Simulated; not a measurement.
# Cs2Co2Cl6, PBE: a self-consistent calculation at fixed positions

Program: an electronic-structure code (development build), plane waves with its own PAW datasets. The cell is strained, with displaced atoms. It was generated, and needn't be a real material.

## Input

Lengths are in Å, energies in eV and positions fractional. Keys for the starting density, mixing and convergence are left out.

```yaml
crystal:
  lattice:
    - [7.102257, 0.205429, -0.367377]
    - [-3.373222, 6.251397, 0.183085]
    - [-0.307673, -0.000583, 6.061027]
  atoms:
    - { symbol: Cs, position: [0.325503, 0.664441, 0.74449] }
    - { symbol: Cs, position: [0.662732, 0.330799, 0.257552] }
    - { symbol: Co, position: [0.010651, 0.001145, 0.003535] }
    - { symbol: Co, position: [0.000866, 0.00689, 0.497158] }
    - { symbol: Cl, position: [0.15173, 0.842617, 0.246834] }
    - { symbol: Cl, position: [0.31202, 0.161437, 0.751918] }
    - { symbol: Cl, position: [0.153965, 0.309191, 0.249205] }
    - { symbol: Cl, position: [0.848824, 0.160993, 0.745965] }
    - { symbol: Cl, position: [0.690635, 0.834041, 0.251101] }
    - { symbol: Cl, position: [0.837852, 0.692871, 0.756801] }
kpoints:
  mp_grid: { grid: [3, 3, 3], shift: [0.0, 0.5, 0.0] }
magnetization:
  spin_polarized: false
scf:
  occupations: { method: fermi_dirac }
  lower_state_search: "off"
hamiltonian:
  pseudopotentials: { kind: paw }
  xc: pbe
basis:
  ecutwfc: 420
```

## Result

- Free energy: -28081.1083 eV per cell, -2808.1108 eV per atom (its zero depends on the PAW datasets)
- Energy extrapolated to zero smearing: -28080.9225 eV per cell
- Valence electrons: 94
- k-points at the start of the run: 14
- Spin: not polarised

Electrons near each atom are the smooth valence density's integral over a sphere (radii in Å: Cs 1.40, Co 1.39, Cl 1.28). The spheres may overlap, only waves up to 11 Å⁻¹ are summed, and the values aren't ionic charges.

| Atom | Electrons |
|---|---|
| Cs 1 | 6.69 |
| Cs 2 | 6.68 |
| Co 3 | 16.39 |
| Co 4 | 16.29 |
| Cl 5 | 6.24 |
| Cl 6 | 6.20 |
| Cl 7 | 6.20 |
| Cl 8 | 6.21 |
| Cl 9 | 6.20 |
| Cl 10 | 6.19 |

Long-wave Fourier components of the smooth valence density, as its integral over the cell times exp(-iG·r), in electrons:

| h k l | d, Å | Re | Im |
|---|---|---|---|
| 0 1 0 | 6.346 | 33.0 | -0.84 |
| 1 0 0 | 6.329 | 33.7 | -1.15 |
| 0 0 1 | 6.037 | -0.26 | -0.61 |
| 1 -1 0 | 6.030 | 34.0 | -0.46 |
| 1 0 -1 | 4.578 | -1.46 | -0.55 |
| 1 -1 -1 | 4.470 | 2.36 | -1.01 |
| 0 1 1 | 4.383 | -1.01 | 0.24 |
| 0 1 -1 | 4.365 | 1.26 | 1.52 |
| 1 0 1 | 4.185 | 1.71 | -1.56 |
| 1 -1 1 | 4.088 | -1.31 | -2.53 |
| 1 1 0 | 3.725 | 27.0 | -1.59 |
| 1 -2 0 | 3.542 | 26.5 | -0.37 |
| 2 -1 0 | 3.533 | 26.5 | -0.13 |
| 1 1 -1 | 3.243 | -0.42 | 0.23 |

This state isn't known to be the ground state.
